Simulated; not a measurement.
# Mo4I4S8, PBE: a self-consistent calculation at fixed positions

Program: an electronic-structure code (development build), plane waves with its own PAW datasets. The cell is a known structure type with other elements put in, then strained and with its atoms displaced. It was generated, and needn't be a real material.

## Input

Lengths are in Å, energies in eV and positions fractional. Keys for the starting density, mixing and convergence are left out.

```yaml
crystal:
  lattice:
    - [4.40714, 6.347614, -0.077455]
    - [-3.820732, 6.399092, 0.099876]
    - [-0.04091, 0.291282, 7.329079]
  atoms:
    - { symbol: Mo, position: [0.496057, 0.241134, 0.513806] }
    - { symbol: Mo, position: [0.524351, 0.767295, 0.471981] }
    - { symbol: I, position: [0.033075, 0.717771, 0.048803] }
    - { symbol: I, position: [0.943241, 0.298004, 0.01062] }
    - { symbol: Mo, position: [0.93357, 0.826112, 0.501712] }
    - { symbol: Mo, position: [0.079483, 0.176656, 0.509651] }
    - { symbol: S, position: [0.08967, 0.434806, 0.761056] }
    - { symbol: S, position: [0.881851, 0.547232, 0.246479] }
    - { symbol: S, position: [0.647049, 0.936183, 0.772641] }
    - { symbol: S, position: [0.322851, 0.118349, 0.180514] }
    - { symbol: S, position: [0.119641, 0.868774, 0.786768] }
    - { symbol: S, position: [0.897574, 0.088771, 0.222179] }
    - { symbol: S, position: [0.698461, 0.397313, 0.755299] }
    - { symbol: S, position: [0.31628, 0.626623, 0.26226] }
    - { symbol: I, position: [0.548484, 0.215822, 0.997165] }
    - { symbol: I, position: [0.435866, 0.779791, 0.989632] }
kpoints:
  mp_grid: { grid: [3, 3, 3], shift: [0.5, 0.5, 0.5] }
magnetization:
  spin_polarized: false
scf:
  occupations: { method: fermi_dirac }
  lower_state_search: "off"
hamiltonian:
  pseudopotentials: { kind: paw }
  xc: pbe
basis:
  ecutwfc: 420
```

## Result

- Free energy: -57071.5566 eV per cell, -3566.9723 eV per atom (its zero depends on the PAW datasets)
- Energy extrapolated to zero smearing: -57071.2362 eV per cell
- Valence electrons: 172
- k-points at the start of the run: 14
- Spin: not polarised

Electrons near each atom are the smooth valence density's integral over a sphere (radii in Å: Mo 1.40, I 1.40, S 1.32). The spheres may overlap, only waves up to 11 Å⁻¹ are summed, and the values aren't ionic charges.

| Atom | Electrons |
|---|---|
| Mo 1 | 11.99 |
| Mo 2 | 12.00 |
| I 3 | 15.20 |
| I 4 | 15.28 |
| Mo 5 | 12.10 |
| Mo 6 | 12.04 |
| S 7 | 5.17 |
| S 8 | 5.28 |
| S 9 | 5.18 |
| S 10 | 5.17 |
| S 11 | 5.31 |
| S 12 | 5.43 |
| S 13 | 5.17 |
| S 14 | 5.22 |
| I 15 | 15.09 |
| I 16 | 15.05 |

Long-wave Fourier components of the smooth valence density, as its integral over the cell times exp(-iG·r), in electrons:

| h k l | d, Å | Re | Im |
|---|---|---|---|
| 0 0 1 | 7.326 | 16.0 | -4.11 |
| 1 0 0 | 7.039 | 5.08 | 1.38 |
| 0 1 0 | 6.782 | 10.6 | -0.05 |
| 1 1 0 | 6.369 | 1.88 | -0.28 |
| 0 1 1 | 5.096 | -5.14 | 0.47 |
| 1 0 -1 | 5.079 | 6.49 | 3.75 |
| 1 0 1 | 5.072 | -1.72 | -5.47 |
| 1 1 1 | 4.911 | 6.73 | -1.58 |
| 0 1 -1 | 4.865 | -14.7 | -2.50 |
| 1 1 -1 | 4.709 | 7.68 | -0.68 |
| 1 -1 0 | 4.110 | -14.9 | -2.90 |
| 2 1 0 | 3.837 | -4.61 | -1.44 |
| 1 2 0 | 3.711 | 0.75 | 6.77 |
| 0 0 2 | 3.663 | 54.5 | -6.26 |

This state isn't known to be the ground state.
